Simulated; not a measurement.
# Rh3LuB, r2SCAN: a self-consistent calculation at fixed positions

Program: an electronic-structure code (development build), plane waves with its own PAW datasets. The cell matches entry 1511230 of the Crystallography Open Database, at 1.020 times its volume per atom.

## Input

Lengths are in Å, energies in eV and positions fractional. Keys for the starting density, mixing and convergence are left out.

```yaml
crystal:
  lattice:
    - [4.164386, 0.0, 0.0]
    - [0.0, 4.164386, 0.0]
    - [0.0, 0.0, 4.164386]
  atoms:
    - { symbol: Rh, position: [0.0, 0.5, 0.5] }
    - { symbol: Rh, position: [0.5, 0.0, 0.5] }
    - { symbol: Rh, position: [0.5, 0.5, 0.0] }
    - { symbol: Lu, position: [0.0, 0.0, 0.0] }
    - { symbol: B, position: [0.5, 0.5, 0.5] }
kpoints:
  mp_grid: { grid: [4, 4, 4], shift: [0.5, 0.5, 0.5] }
magnetization:
  spin_polarized: false
scf:
  occupations: { method: fermi_dirac }
  lower_state_search: "off"
hamiltonian:
  pseudopotentials: { kind: paw }
  xc: r2scan
basis:
  ecutwfc: 500
```

## Result

- Free energy: -34150.4141 eV per cell, -6830.0828 eV per atom (its zero depends on the PAW datasets)
- Energy extrapolated to zero smearing: -34150.3663 eV per cell
- Valence electrons: 79
- k-points at the start of the run: 4
- Spin: not polarised

Electrons near each atom are the smooth valence density's integral over a sphere (radii in Å: Rh 1.40, Lu 1.40, B 1.15). The spheres may overlap, only waves up to 11 Å⁻¹ are summed, and the values aren't ionic charges.

| Atom | Electrons |
|---|---|
| Rh 1 | 16.51 |
| Rh 2 | 16.51 |
| Rh 3 | 16.51 |
| Lu 4 | 22.95 |
| B 5 | 3.48 |

Long-wave Fourier components of the smooth valence density, as its integral over the cell times exp(-iG·r), in electrons:

| h k l | d, Å | Re | Im |
|---|---|---|---|
| 0 0 1 | 4.164 | 4.88 | 0.00 |
| 0 1 0 | 4.164 | 4.88 | 0.00 |
| 1 0 0 | 4.164 | 4.88 | 0.00 |
| 0 1 1 | 2.945 | 7.71 | 0.00 |
| 0 1 -1 | 2.945 | 7.71 | 0.00 |
| 1 0 1 | 2.945 | 7.71 | 0.00 |
| 1 0 -1 | 2.945 | 7.71 | 0.00 |
| 1 1 0 | 2.945 | 7.71 | 0.00 |
| 1 -1 0 | 2.945 | 7.71 | 0.00 |
| 1 1 1 | 2.404 | 39.5 | 0.00 |
| 1 1 -1 | 2.404 | 39.5 | 0.00 |
| 1 -1 1 | 2.404 | 39.5 | 0.00 |
| 1 -1 -1 | 2.404 | 39.5 | 0.00 |
| 0 0 2 | 2.082 | 34.8 | 0.00 |

This state isn't known to be the ground state.
